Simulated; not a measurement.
# Co8Sc4Sn4, PBE: a self-consistent calculation at fixed positions

Program: an electronic-structure code (development build), plane waves with its own PAW datasets. The cell is strained, with displaced atoms. It was generated, and needn't be a real material.

## Input

Lengths are in Å, energies in eV and positions fractional. Keys for the starting density, mixing and convergence are left out.

```yaml
crystal:
  lattice:
    - [-2.776455, 3.035335, 6.074317]
    - [3.136736, -3.040474, 6.257026]
    - [3.084523, 3.165831, 0.088785]
  atoms:
    - { symbol: Co, position: [0.120257, 0.125686, 0.500301] }
    - { symbol: Co, position: [0.11965, 0.622438, 0.020785] }
    - { symbol: Co, position: [0.626831, 0.120936, 0.005008] }
    - { symbol: Co, position: [0.626663, 0.616144, 0.484449] }
    - { symbol: Co, position: [0.367212, 0.370396, 0.500379] }
    - { symbol: Co, position: [0.374861, 0.873511, 0.985273] }
    - { symbol: Co, position: [0.88355, 0.375902, 0.994744] }
    - { symbol: Co, position: [0.869873, 0.869773, 0.490449] }
    - { symbol: Sc, position: [0.26535, 0.24263, 0.983262] }
    - { symbol: Sc, position: [0.242615, 0.750831, 0.502692] }
    - { symbol: Sc, position: [0.747098, 0.251796, 0.504294] }
    - { symbol: Sc, position: [0.754632, 0.745264, 0.007527] }
    - { symbol: Sn, position: [0.009027, 0.998389, 0.012762] }
    - { symbol: Sn, position: [0.001375, 0.49779, 0.504929] }
    - { symbol: Sn, position: [0.499032, 0.002827, 0.486996] }
    - { symbol: Sn, position: [0.49185, 0.500636, 0.995278] }
kpoints:
  mp_grid: { grid: [3, 3, 4], shift: [0.0, 0.0, 0.0] }
magnetization:
  spin_polarized: false
scf:
  occupations: { method: fermi_dirac }
  lower_state_search: "off"
hamiltonian:
  pseudopotentials: { kind: paw }
  xc: pbe
basis:
  ecutwfc: 420
```

## Result

- Free energy: -73654.4593 eV per cell, -4603.4037 eV per atom (its zero depends on the PAW datasets)
- Energy extrapolated to zero smearing: -73654.2038 eV per cell
- Valence electrons: 236
- k-points at the start of the run: 19
- Spin: not polarised

Electrons near each atom are the smooth valence density's integral over a sphere (radii in Å: Co 1.39, Sc 1.40, Sn 1.40). The spheres may overlap, only waves up to 11 Å⁻¹ are summed, and the values aren't ionic charges.

| Atom | Electrons |
|---|---|
| Co 1 | 16.84 |
| Co 2 | 16.88 |
| Co 3 | 16.85 |
| Co 4 | 16.81 |
| Co 5 | 16.90 |
| Co 6 | 16.86 |
| Co 7 | 16.79 |
| Co 8 | 16.84 |
| Sc 9 | 9.96 |
| Sc 10 | 9.90 |
| Sc 11 | 9.90 |
| Sc 12 | 9.95 |
| Sn 13 | 12.60 |
| Sn 14 | 12.65 |
| Sn 15 | 12.61 |
| Sn 16 | 12.56 |

Long-wave Fourier components of the smooth valence density, as the integral over the cell of the density times exp(-iG·r), in electrons:

| h k l | d, Å | Re | Im |
|---|---|---|---|
| 0 1 0 | 7.124 | -0.68 | -0.59 |
| 1 0 0 | 6.841 | 1.37 | -1.31 |
| 1 1 0 | 6.157 | -2.95 | 0.95 |
| 0 0 1 | 4.416 | -0.14 | -3.03 |
| 1 -1 0 | 4.235 | -0.12 | -1.52 |
| 1 0 1 | 3.789 | 1.92 | -2.30 |
| 1 2 0 | 3.758 | 0.34 | 1.11 |
| 0 1 1 | 3.754 | 3.92 | 1.14 |
| 0 1 -1 | 3.752 | -2.43 | 1.34 |
| 1 1 1 | 3.661 | 11.2 | -0.11 |
| 1 0 -1 | 3.635 | -2.77 | 0.26 |
| 2 1 0 | 3.633 | -0.30 | -2.25 |
| 0 2 0 | 3.562 | 8.99 | -0.77 |
| 1 1 -1 | 3.520 | 4.23 | -0.06 |

This state isn't known to be the ground state. Spin polarisation was switched off, and a magnetic state may lie much lower.
